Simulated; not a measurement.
# W2Fe2O8, PBE +U: a self-consistent calculation at fixed positions

Program: an electronic-structure code (development build), plane waves with its own PAW datasets. The cell matches entry 1568792 of the Crystallography Open Database, at 0.995 times its volume per atom.

## Input

Lengths are in Å, energies in eV and positions fractional. Keys for the starting density, mixing and convergence are left out.

```yaml
crystal:
  lattice:
    - [4.92467696, 0.0, 0.0]
    - [0.0, 5.71470251, 0.0]
    - [-0.00739732, 0.0, 4.94519178]
  atoms:
    - { symbol: W, position: [0.0, 0.17719, 0.25], spin: -2.65 }
    - { symbol: W, position: [0.0, 0.82281, 0.75], spin: 0.9 }
    - { symbol: Fe, position: [0.5, 0.32171, 0.75], spin: -2.0 }
    - { symbol: Fe, position: [0.5, 0.67829, 0.25], spin: -2.0 }
    - { symbol: O, position: [0.1518, 0.1974, 0.8882] }
    - { symbol: O, position: [0.8482, 0.1974, 0.6118] }
    - { symbol: O, position: [0.8482, 0.8026, 0.1118] }
    - { symbol: O, position: [0.1518, 0.8026, 0.3882] }
    - { symbol: O, position: [0.22834, 0.28754, 0.29937] }
    - { symbol: O, position: [0.77166, 0.28754, 0.20063] }
    - { symbol: O, position: [0.77166, 0.71246, 0.70063] }
    - { symbol: O, position: [0.22834, 0.71246, 0.79937] }
kpoints:
  mp_grid: { grid: [4, 3, 4], shift: [0.0, 0.0, 0.0] }
magnetization:
  spin_polarized: true
scf:
  occupations: { method: fermi_dirac }
  lower_state_search: "off"
hamiltonian:
  pseudopotentials: { kind: paw }
  xc: pbe
  hubbard:
    projectors: all-electron-ortho-atomic
    sites: [{ species: Fe, l: d, u_eff: 2.79 }]
basis:
  ecutwfc: 420
```

## Result

- Free energy: -34217.7807 eV per cell, -2851.4817 eV per atom (its zero depends on the PAW datasets)
- Valence electrons: 108
- Spin: collinear
- Total spin moment of the cell: about -8.0 μB

Electrons near each atom are the smooth valence density's integral over a sphere (radii in Å: W 1.40, Fe 1.40, O 0.95). The spheres may overlap, only waves up to 11 Å⁻¹ are summed, and the values aren't ionic charges. The spin moments are the program's own, from other spheres that don't overlap.

| Atom | Electrons | Spin moment, μB |
|---|---|---|
| W 1 | 18.33 | -0.01 |
| W 2 | 18.33 | -0.01 |
| Fe 3 | 15.20 | -3.17 |
| Fe 4 | 15.20 | -3.17 |
| O 5 | 5.78 | -0.11 |
| O 6 | 5.78 | -0.11 |
| O 7 | 5.78 | -0.11 |
| O 8 | 5.78 | -0.11 |
| O 9 | 6.94 | -0.02 |
| O 10 | 6.94 | -0.02 |
| O 11 | 6.94 | -0.02 |
| O 12 | 6.94 | -0.02 |

Long-wave Fourier components of the smooth valence density, as the integral over the cell of the density times exp(-iG·r), in electrons:

| h k l | d, Å | Re | Im |
|---|---|---|---|
| 0 1 0 | 5.715 | -0.23 | 0.00 |
| 1 0 0 | 4.925 | 9.26 | 0.00 |
| 0 1 1 | 3.740 | 0.49 | 0.00 |
| 0 1 -1 | 3.740 | -0.49 | 0.00 |
| 1 1 0 | 3.731 | 21.9 | 0.00 |
| 1 -1 0 | 3.731 | 21.9 | 0.00 |
| 1 1 -1 | 2.980 | 23.7 | 0.00 |
| 1 -1 -1 | 2.980 | -23.7 | 0.00 |
| 1 1 1 | 2.977 | -34.6 | 0.00 |
| 1 -1 1 | 2.977 | 34.6 | 0.00 |
| 0 2 0 | 2.857 | -51.5 | 0.00 |
| 0 2 1 | 2.474 | -12.1 | 0.00 |
| 0 2 -1 | 2.474 | 12.1 | 0.00 |
| 0 0 2 | 2.473 | -41.9 | 0.00 |

This state isn't known to be the ground state.
